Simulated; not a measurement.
# Pt10Ti6, PBE: a self-consistent calculation at fixed positions

Program: an electronic-structure code (development build), plane waves with its own PAW datasets. The cell matches entry 1522192 of the Crystallography Open Database, at 0.988 times its volume per atom.

## Input

Lengths are in Å, energies in eV and positions fractional. Keys for the starting density, mixing and convergence are left out.

```yaml
crystal:
  lattice:
    - [0.0, 5.418171, 0.0]
    - [5.453522, -2.709086, 4.067363]
    - [5.453522, 2.709086, -4.067363]
  atoms:
    - { symbol: Pt, position: [0.25, 0.492, 0.992] }
    - { symbol: Pt, position: [0.25, 0.008, 0.508] }
    - { symbol: Pt, position: [0.75, 0.508, 0.008] }
    - { symbol: Pt, position: [0.75, 0.992, 0.492] }
    - { symbol: Pt, position: [0.734, 0.105, 0.105] }
    - { symbol: Pt, position: [0.266, 0.895, 0.895] }
    - { symbol: Pt, position: [0.766, 0.605, 0.605] }
    - { symbol: Pt, position: [0.234, 0.395, 0.395] }
    - { symbol: Ti, position: [0.25, 0.25, 0.75] }
    - { symbol: Ti, position: [0.75, 0.75, 0.25] }
    - { symbol: Pt, position: [0.25, 0.75, 0.25] }
    - { symbol: Pt, position: [0.75, 0.25, 0.75] }
    - { symbol: Ti, position: [0.29, 0.142, 0.142] }
    - { symbol: Ti, position: [0.71, 0.858, 0.858] }
    - { symbol: Ti, position: [0.21, 0.642, 0.642] }
    - { symbol: Ti, position: [0.79, 0.358, 0.358] }
kpoints:
  mp_grid: { grid: [4, 3, 3], shift: [0.5, 0.5, 0.5] }
magnetization:
  spin_polarized: false
scf:
  occupations: { method: fermi_dirac }
  lower_state_search: "off"
hamiltonian:
  pseudopotentials: { kind: paw }
  xc: pbe
basis:
  ecutwfc: 420
```

## Result

- Free energy: -140241.5973 eV per cell, -8765.0998 eV per atom (its zero depends on the PAW datasets)
- Energy extrapolated to zero smearing: -140241.4228 eV per cell
- Valence electrons: 252
- k-points at the start of the run: 12
- Spin: not polarised

Electrons near each atom are the smooth valence density's integral over a sphere (radii in Å: Pt 1.40, Ti 1.40). The spheres may overlap, only waves up to 11 Å⁻¹ are summed, and the values aren't ionic charges.

| Atom | Electrons |
|---|---|
| Pt 1 | 17.18 |
| Pt 2 | 17.18 |
| Pt 3 | 17.18 |
| Pt 4 | 17.18 |
| Pt 5 | 17.24 |
| Pt 6 | 17.24 |
| Pt 7 | 17.24 |
| Pt 8 | 17.24 |
| Ti 9 | 11.10 |
| Ti 10 | 11.10 |
| Pt 11 | 17.30 |
| Pt 12 | 17.30 |
| Ti 13 | 11.20 |
| Ti 14 | 11.20 |
| Ti 15 | 11.20 |
| Ti 16 | 11.20 |

Long-wave Fourier components of the smooth valence density, as its integral over the cell times exp(-iG·r), in electrons:

| h k l | d, Å | Re | Im |
|---|---|---|---|
| 0 1 1 | 5.454 | -3.46 | 0.00 |
| 1 0 1 | 4.852 | -17.8 | 0.00 |
| 1 -1 0 | 4.852 | -17.8 | 0.00 |
| 0 1 -1 | 4.067 | -9.24 | 0.00 |
| 1 0 2 | 3.475 | 16.5 | 0.00 |
| 1 1 1 | 3.475 | 16.5 | 0.00 |
| 1 -2 0 | 3.475 | -16.5 | 0.00 |
| 1 -1 -1 | 3.475 | -16.5 | 0.00 |
| 0 0 2 | 3.260 | 12.6 | 0.00 |
| 0 2 0 | 3.260 | 12.6 | 0.00 |
| 1 -2 1 | 3.117 | -3.10 | 0.00 |
| 1 -1 2 | 3.117 | -3.10 | 0.00 |
| 1 0 -1 | 3.117 | -3.09 | 0.00 |
| 1 1 0 | 3.117 | -3.09 | 0.00 |

This state isn't known to be the ground state.
